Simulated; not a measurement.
# Cu2CaS2, a composed functional: a self-consistent calculation at fixed positions

Program: an electronic-structure code (development build), plane waves with its own PAW datasets. The cell is strained, with displaced atoms. It was generated, and needn't be a real material.

## Input

Lengths are in Å, energies in eV and positions fractional. Keys for the starting density, mixing and convergence are left out.

```yaml
crystal:
  lattice:
    - [2.002772, 3.465889, 0.005809]
    - [-2.006344, 3.467951, 0.007853]
    - [-0.003384, 0.01306, 6.649686]
  atoms:
    - { symbol: Cu, position: [0.331835, 0.293228, 0.36523], spin: 1.0 }
    - { symbol: Cu, position: [0.581816, 0.646817, 0.637853], spin: 1.0 }
    - { symbol: Ca, position: [0.999319, 0.929314, 0.992411] }
    - { symbol: S, position: [0.39349, 0.265711, 0.742207] }
    - { symbol: S, position: [0.64396, 0.600529, 0.27753] }
kpoints:
  mp_grid: { grid: [3, 3, 2], shift: [0, 0, 0] }
magnetization:
  spin_polarized: true
scf:
  occupations: { method: gaussian, width: 0.1512 }
hamiltonian:
  pseudopotentials: { kind: paw }
  xc: { preset: r2scan0, exx: 0.375 }
basis:
  ecutwfc: 500
```

## Result

The hybrid ran on the mesh above. Its free energy and density were then corrected to a 5×5×3 mesh, by adding the change that an r2SCAN run showed between the two meshes.

- Free energy: -16894.2942 eV per cell, -3378.8588 eV per atom (its zero depends on the PAW datasets)
- Valence electrons: 60
- k-points at the start of the run: 10
- Spin: collinear, with every site's spin moment under 0.01 μB

Electrons near each atom are the smooth valence density's integral over a sphere (radii in Å: Cu 1.40, Ca 1.40, S 1.32). The spheres may overlap, only waves up to 11 Å⁻¹ are summed, and the values aren't ionic charges.

| Atom | Electrons |
|---|---|
| Cu 1 | 18.59 |
| Cu 2 | 18.75 |
| Ca 3 | 8.37 |
| S 4 | 5.60 |
| S 5 | 5.51 |

Long-wave Fourier components of the smooth valence density, as its integral over the cell times exp(-iG·r), in electrons:

| h k l | d, Å | Re | Im |
|---|---|---|---|
| 0 0 1 | 6.650 | -16.1 | 0.69 |
| 0 1 0 | 3.472 | -10.9 | -1.28 |
| 1 0 0 | 3.469 | -19.6 | -5.32 |
| 1 1 0 | 3.467 | -4.92 | -2.17 |
| 0 0 2 | 3.325 | -4.48 | 1.45 |
| 0 1 1 | 3.082 | -1.50 | 2.44 |
| 1 1 1 | 3.079 | 24.6 | 13.4 |
| 1 0 1 | 3.077 | 7.84 | -1.02 |
| 1 0 -1 | 3.074 | 30.6 | 8.15 |
| 0 1 -1 | 3.074 | 29.3 | 5.73 |
| 1 1 -1 | 3.069 | -3.08 | -2.65 |
| 0 1 2 | 2.405 | 29.4 | 6.82 |
| 1 1 2 | 2.404 | -15.9 | -7.38 |
| 1 0 2 | 2.402 | 26.5 | 5.26 |

This state isn't known to be the ground state.
